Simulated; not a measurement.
# S4Ru2, HSE06: a self-consistent calculation at fixed positions

Program: an electronic-structure code (development build), plane waves with its own PAW datasets. The cell is a known structure type with other elements put in, then strained and with its atoms displaced. It was generated, and needn't be a real material.

## Input

Lengths are in Å, energies in eV and positions fractional. Keys for the starting density, mixing and convergence are left out.

```yaml
crystal:
  lattice:
    - [3.818871, -0.043362, 0.100521]
    - [-0.043362, 3.563792, 0.134969]
    - [0.205088, 0.27537, 7.411742]
  atoms:
    - { symbol: S, position: [0.012693, 0.007818, 0.009305] }
    - { symbol: S, position: [0.49223, 0.529634, 0.004232] }
    - { symbol: S, position: [0.48989, 0.968877, 0.632345] }
    - { symbol: S, position: [0.02628, 0.482574, 0.379047] }
    - { symbol: Ru, position: [0.487528, 0.011983, 0.265759], spin: 2.0 }
    - { symbol: Ru, position: [0.026031, 0.526557, 0.727627], spin: -2.0 }
kpoints:
  mp_grid: { grid: [5, 5, 3], shift: [0, 0, 0] }
magnetization:
  spin_polarized: true
scf:
  occupations: { method: fermi_dirac, width: 0.0106 }
hamiltonian:
  pseudopotentials: { kind: paw }
  xc: hse06
basis:
  ecutwfc: 420
```

## Result

- Free energy: -15367.0111 eV per cell, -2561.1685 eV per atom (its zero depends on the PAW datasets)
- Energy extrapolated to zero smearing: -15367.0110 eV per cell
- Valence electrons: 56
- k-points at the start of the run: 38
- Spin: collinear
- Total spin moment of the cell: about 0.3 μB

Electrons near each atom are the smooth valence density's integral over a sphere (radii in Å: S 1.32, Ru 1.40). The spheres may overlap, only waves up to 11 Å⁻¹ are summed, and the values aren't ionic charges. The spin moments are the program's own, from other spheres that don't overlap.

| Atom | Electrons | Spin moment, μB |
|---|---|---|
| S 1 | 5.23 | -0.01 |
| S 2 | 5.23 | 0.04 |
| S 3 | 5.26 | -0.06 |
| S 4 | 5.22 | 0.14 |
| Ru 5 | 14.73 | 2.28 |
| Ru 6 | 14.76 | -1.99 |

Long-wave Fourier components of the smooth valence density, as its integral over the cell times exp(-iG·r), in electrons:

| h k l | d, Å | Re | Im |
|---|---|---|---|
| 0 0 1 | 7.388 | -0.46 | -0.26 |
| 1 0 0 | 3.814 | -0.15 | -4.04 |
| 0 0 2 | 3.694 | -15.2 | -1.49 |
| 0 1 0 | 3.555 | 0.12 | 1.72 |
| 1 0 1 | 3.468 | 0.10 | 17.0 |
| 1 0 -1 | 3.315 | -1.20 | -15.6 |
| 0 1 1 | 3.303 | -2.51 | -16.3 |
| 0 1 -1 | 3.113 | 3.62 | 15.8 |
| 1 0 2 | 2.730 | 0.49 | 1.88 |
| 0 1 2 | 2.665 | 0.59 | -0.67 |
| 1 -1 0 | 2.636 | -16.7 | -0.16 |
| 1 0 -2 | 2.583 | 0.60 | 1.91 |
| 1 1 0 | 2.567 | -15.9 | 1.80 |
| 1 1 1 | 2.497 | 5.42 | -0.31 |

This state isn't known to be the ground state.
